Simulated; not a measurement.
# Na4Mg2Sn2, PBE: a self-consistent calculation at fixed positions

Program: an electronic-structure code (development build), plane waves with its own PAW datasets. The cell is a slab in vacuum. It was generated, and needn't be a real material.

## Input

Lengths are in Å, energies in eV and positions fractional. Keys for the starting density, mixing and convergence are left out.

```yaml
crystal:
  lattice:
    - [5.034978, 0.0, 0.0]
    - [-0.307644, -9.801515, 0.0]
    - [0.0, 0.0, 12.919848]
  atoms:
    - { symbol: Na, position: [0.211934, 0.596124, 0.031588] }
    - { symbol: Na, position: [0.27109, 0.086419, 0.275203] }
    - { symbol: Na, position: [0.261834, 0.896862, 0.036528] }
    - { symbol: Na, position: [0.319651, 0.427025, 0.274434] }
    - { symbol: Mg, position: [0.727842, 0.249161, 0.176759] }
    - { symbol: Mg, position: [0.762921, 0.762176, 0.156223] }
    - { symbol: Sn, position: [0.236802, 0.236382, 0.059757] }
    - { symbol: Sn, position: [0.210614, 0.772915, 0.283492] }
kpoints:
  mp_grid: { grid: [4, 2, 1], shift: [0.5, 0.5, 0.0] }
magnetization:
  spin_polarized: false
scf:
  occupations: { method: fermi_dirac }
  lower_state_search: "off"
hamiltonian:
  pseudopotentials: { kind: paw }
  xc: pbe
basis:
  ecutwfc: 420
```

## Result

- Free energy: -21839.1795 eV per cell, -2729.8974 eV per atom (its zero depends on the PAW datasets)
- Energy extrapolated to zero smearing: -21839.0800 eV per cell
- Valence electrons: 84
- k-points at the start of the run: 4
- Spin: not polarised

Electrons near each atom are the smooth valence density's integral over a sphere (radii in Å: Na 1.40, Mg 1.40, Sn 1.40). The spheres may overlap, only waves up to 11 Å⁻¹ are summed, and the values aren't ionic charges.

| Atom | Electrons |
|---|---|
| Na 1 | 8.20 |
| Na 2 | 8.28 |
| Na 3 | 8.25 |
| Na 4 | 8.22 |
| Mg 5 | 8.82 |
| Mg 6 | 8.81 |
| Sn 7 | 12.16 |
| Sn 8 | 12.15 |

Long-wave Fourier components of the smooth valence density, as its integral over the cell times exp(-iG·r), in electrons:

| h k l | d, Å | Re | Im |
|---|---|---|---|
| 0 0 1 | 12.920 | 33.9 | -56.1 |
| 0 1 0 | 9.802 | 3.27 | 1.72 |
| 0 1 1 | 7.809 | 2.21 | -5.56 |
| 0 1 -1 | 7.809 | -0.60 | -0.23 |
| 0 0 2 | 6.460 | -12.0 | -21.0 |
| 0 1 2 | 5.394 | -6.45 | -2.36 |
| 0 1 -2 | 5.394 | 4.22 | -0.45 |
| 1 0 0 | 5.032 | 0.17 | -35.3 |
| 0 2 0 | 4.901 | -25.4 | 1.98 |
| 1 0 1 | 4.689 | -15.8 | -10.7 |
| 1 0 -1 | 4.689 | 19.8 | -13.6 |
| 0 2 1 | 4.582 | -9.78 | 17.9 |
| 0 2 -1 | 4.582 | -15.5 | -20.6 |
| 1 -1 0 | 4.535 | -0.79 | -8.14 |

This state isn't known to be the ground state.
